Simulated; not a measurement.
# Te4CdAl2, r2SCAN: a self-consistent calculation at fixed positions

Program: an electronic-structure code (development build), plane waves with its own PAW datasets. The cell is a known structure type with other elements put in, at an estimated volume. It was generated, and needn't be a real material.

## Input

Lengths are in Å, energies in eV and positions fractional. Keys for the starting density, mixing and convergence are left out.

```yaml
crystal:
  lattice:
    - [0.0, 6.20666, 0.0]
    - [6.20666, 0.0, 0.0]
    - [3.10333, 3.10333, -5.755997]
  atoms:
    - { symbol: Te, position: [0.37, 0.38, 0.74] }
    - { symbol: Te, position: [0.62, 0.11, 0.26] }
    - { symbol: Te, position: [0.89, 0.88, 0.74] }
    - { symbol: Te, position: [0.12, 0.63, 0.26] }
    - { symbol: Cd, position: [0.5, 0.5, 0.0] }
    - { symbol: Al, position: [0.75, 0.25, 0.5] }
    - { symbol: Al, position: [0.0, 0.0, 0.0] }
kpoints:
  mp_grid: { grid: [4, 4, 3], shift: [0.5, 0.5, 0.5] }
magnetization:
  spin_polarized: false
scf:
  occupations: { method: fermi_dirac }
  lower_state_search: "off"
hamiltonian:
  pseudopotentials: { kind: paw }
  xc: r2scan
basis:
  ecutwfc: 500
```

## Result

- Free energy: -37332.0755 eV per cell, -5333.1536 eV per atom (its zero depends on the PAW datasets)
- Energy extrapolated to zero smearing: -37332.0755 eV per cell
- Valence electrons: 90
- k-points at the start of the run: 24
- Spin: not polarised

Electrons near each atom are the smooth valence density's integral over a sphere (radii in Å: Te 1.40, Cd 1.40, Al 1.40). The spheres may overlap, only waves up to 11 Å⁻¹ are summed, and the values aren't ionic charges.

| Atom | Electrons |
|---|---|
| Te 1 | 14.25 |
| Te 2 | 14.25 |
| Te 3 | 14.25 |
| Te 4 | 14.25 |
| Cd 5 | 18.88 |
| Al 6 | 2.05 |
| Al 7 | 2.06 |

Long-wave Fourier components of the smooth valence density, as its integral over the cell times exp(-iG·r), in electrons:

| h k l | d, Å | Re | Im |
|---|---|---|---|
| 0 0 1 | 5.756 | 14.2 | 0.00 |
| 0 1 0 | 5.463 | -14.5 | -0.45 |
| 0 1 1 | 5.463 | -14.5 | 0.45 |
| 1 0 0 | 5.463 | -14.5 | 0.45 |
| 1 0 1 | 5.463 | -14.5 | -0.45 |
| 1 1 1 | 4.389 | 16.1 | 0.00 |
| 1 -1 0 | 4.389 | 16.1 | 0.00 |
| 1 1 0 | 3.490 | 16.3 | 42.4 |
| 1 1 2 | 3.490 | 16.3 | -42.4 |
| 1 -1 1 | 3.490 | 16.3 | 42.4 |
| 1 -1 -1 | 3.490 | 16.3 | -42.4 |
| 0 1 2 | 3.264 | -14.6 | -1.28 |
| 0 1 -1 | 3.264 | -14.6 | 1.28 |
| 1 0 2 | 3.264 | -14.6 | 1.28 |

This state isn't known to be the ground state.
